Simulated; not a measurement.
# Hg2YIO4, r2SCAN: a self-consistent calculation at fixed positions

Program: an electronic-structure code (development build), plane waves with its own PAW datasets. The cell is a known structure type with other elements put in, at an estimated volume. It was generated, and needn't be a real material.

## Input

Lengths are in Å, energies in eV and positions fractional. Keys for the starting density, mixing and convergence are left out.

```yaml
crystal:
  lattice:
    - [3.86535, 0.0, 0.0]
    - [0.0, 3.86535, 0.0]
    - [0.0, 0.0, 9.472722]
  atoms:
    - { symbol: Hg, position: [0.5, 0.5, 0.7414] }
    - { symbol: Hg, position: [0.5, 0.5, 0.2586] }
    - { symbol: "Y", position: [0.0, 0.0, 0.0] }
    - { symbol: I, position: [0.0, 0.0, 0.5] }
    - { symbol: O, position: [0.5, 0.0, 0.858] }
    - { symbol: O, position: [0.0, 0.5, 0.858] }
    - { symbol: O, position: [0.5, 0.0, 0.142] }
    - { symbol: O, position: [0.0, 0.5, 0.142] }
kpoints:
  mp_grid: { grid: [5, 5, 2], shift: [0.5, 0.5, 0.5] }
magnetization:
  spin_polarized: false
scf:
  occupations: { method: fermi_dirac, width: 0.1318 }
  lower_state_search: "off"
hamiltonian:
  pseudopotentials: { kind: paw }
  xc: r2scan
basis:
  ecutwfc: 500
```

## Result

- Free energy: -41315.8685 eV per cell, -5164.4836 eV per atom (its zero depends on the PAW datasets)
- Energy extrapolated to zero smearing: -41315.7262 eV per cell
- Valence electrons: 92
- k-points at the start of the run: 6
- Spin: not polarised

Electrons near each atom are the smooth valence density's integral over a sphere (radii in Å: Hg 1.40, Y 1.40, I 1.40, O 0.95). The spheres may overlap, only waves up to 11 Å⁻¹ are summed, and the values aren't ionic charges.

| Atom | Electrons |
|---|---|
| Hg 1 | 18.48 |
| Hg 2 | 18.48 |
| Y 3 | 8.92 |
| I 4 | 15.02 |
| O 5 | 5.61 |
| O 6 | 5.61 |
| O 7 | 5.61 |
| O 8 | 5.61 |

Long-wave Fourier components of the smooth valence density, as its integral over the cell times exp(-iG·r), in electrons:

| h k l | d, Å | Re | Im |
|---|---|---|---|
| 0 0 1 | 9.473 | 6.67 | 0.00 |
| 0 0 2 | 4.736 | -15.6 | 0.00 |
| 0 1 0 | 3.865 | -10.5 | 0.00 |
| 1 0 0 | 3.865 | -10.5 | 0.00 |
| 0 1 1 | 3.579 | -3.70 | 0.00 |
| 0 1 -1 | 3.579 | -3.70 | 0.00 |
| 1 0 1 | 3.579 | -3.70 | 0.00 |
| 1 0 -1 | 3.579 | -3.70 | 0.00 |
| 0 0 3 | 3.158 | -17.3 | 0.00 |
| 0 1 2 | 2.995 | 40.1 | 0.00 |
| 0 1 -2 | 2.995 | 40.1 | 0.00 |
| 1 0 2 | 2.995 | 40.1 | 0.00 |
| 1 0 -2 | 2.995 | 40.1 | 0.00 |
| 1 1 0 | 2.733 | 20.1 | 0.00 |

This state isn't known to be the ground state.
